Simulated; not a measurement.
# Au6Sn2, PBE: a self-consistent calculation at fixed positions

Program: an electronic-structure code (development build), plane waves with its own PAW datasets. The cell is a known structure type with other elements put in, then strained and with its atoms displaced. It was generated, and needn't be a real material.

## Input

Lengths are in Å, energies in eV and positions fractional. Keys for the starting density, mixing and convergence are left out.

```yaml
crystal:
  lattice:
    - [6.014799, 0.009819, 0.029119]
    - [0.007947, 4.89194, -0.022664]
    - [0.025663, -0.02468, 5.270061]
  atoms:
    - { symbol: Au, position: [0.994994, 0.492156, 0.682435] }
    - { symbol: Au, position: [0.495217, 0.994169, 0.321714] }
    - { symbol: Sn, position: [0.985342, 0.995723, 0.325844] }
    - { symbol: Sn, position: [0.510547, 0.479202, 0.681554] }
    - { symbol: Au, position: [0.261377, 0.027147, 0.835068] }
    - { symbol: Au, position: [0.758689, 0.009669, 0.857299] }
    - { symbol: Au, position: [0.757299, 0.511439, 0.174601] }
    - { symbol: Au, position: [0.25697, 0.490423, 0.166215] }
kpoints:
  mp_grid: { grid: [3, 4, 4], shift: [0.0, 0.0, 0.5] }
magnetization:
  spin_polarized: false
scf:
  occupations: { method: fermi_dirac }
  lower_state_search: "off"
hamiltonian:
  pseudopotentials: { kind: paw }
  xc: pbe
basis:
  ecutwfc: 420
```

## Result

- Free energy: -90944.6198 eV per cell, -11368.0775 eV per atom (its zero depends on the PAW datasets)
- Energy extrapolated to zero smearing: -90944.5651 eV per cell
- Valence electrons: 142
- k-points at the start of the run: 24
- Spin: not polarised

Electrons near each atom are the smooth valence density's integral over a sphere (radii in Å: Au 1.40, Sn 1.40). The spheres may overlap, only waves up to 11 Å⁻¹ are summed, and the values aren't ionic charges.

| Atom | Electrons |
|---|---|
| Au 1 | 17.79 |
| Au 2 | 17.80 |
| Sn 3 | 12.18 |
| Sn 4 | 12.19 |
| Au 5 | 17.81 |
| Au 6 | 17.83 |
| Au 7 | 17.83 |
| Au 8 | 17.79 |

Long-wave Fourier components of the smooth valence density, as its integral over the cell times exp(-iG·r), in electrons:

| h k l | d, Å | Re | Im |
|---|---|---|---|
| 1 0 0 | 6.015 | -0.27 | 1.91 |
| 0 0 1 | 5.270 | 10.0 | -1.40 |
| 0 1 0 | 4.892 | -0.09 | -4.76 |
| 1 0 1 | 3.983 | 0.77 | 8.01 |
| 1 0 -1 | 3.945 | -1.00 | -7.41 |
| 1 1 0 | 3.801 | -12.1 | 0.12 |
| 1 -1 0 | 3.789 | -5.59 | -0.91 |
| 0 1 -1 | 3.602 | -3.62 | -5.62 |
| 0 1 1 | 3.569 | 6.63 | 3.21 |
| 1 -1 1 | 3.096 | 6.71 | 1.77 |
| 1 1 -1 | 3.084 | 0.51 | 2.08 |
| 1 1 1 | 3.081 | 2.61 | 2.30 |
| 1 -1 -1 | 3.057 | 1.90 | 2.71 |
| 2 0 0 | 3.007 | -7.18 | 6.93 |

This state isn't known to be the ground state.
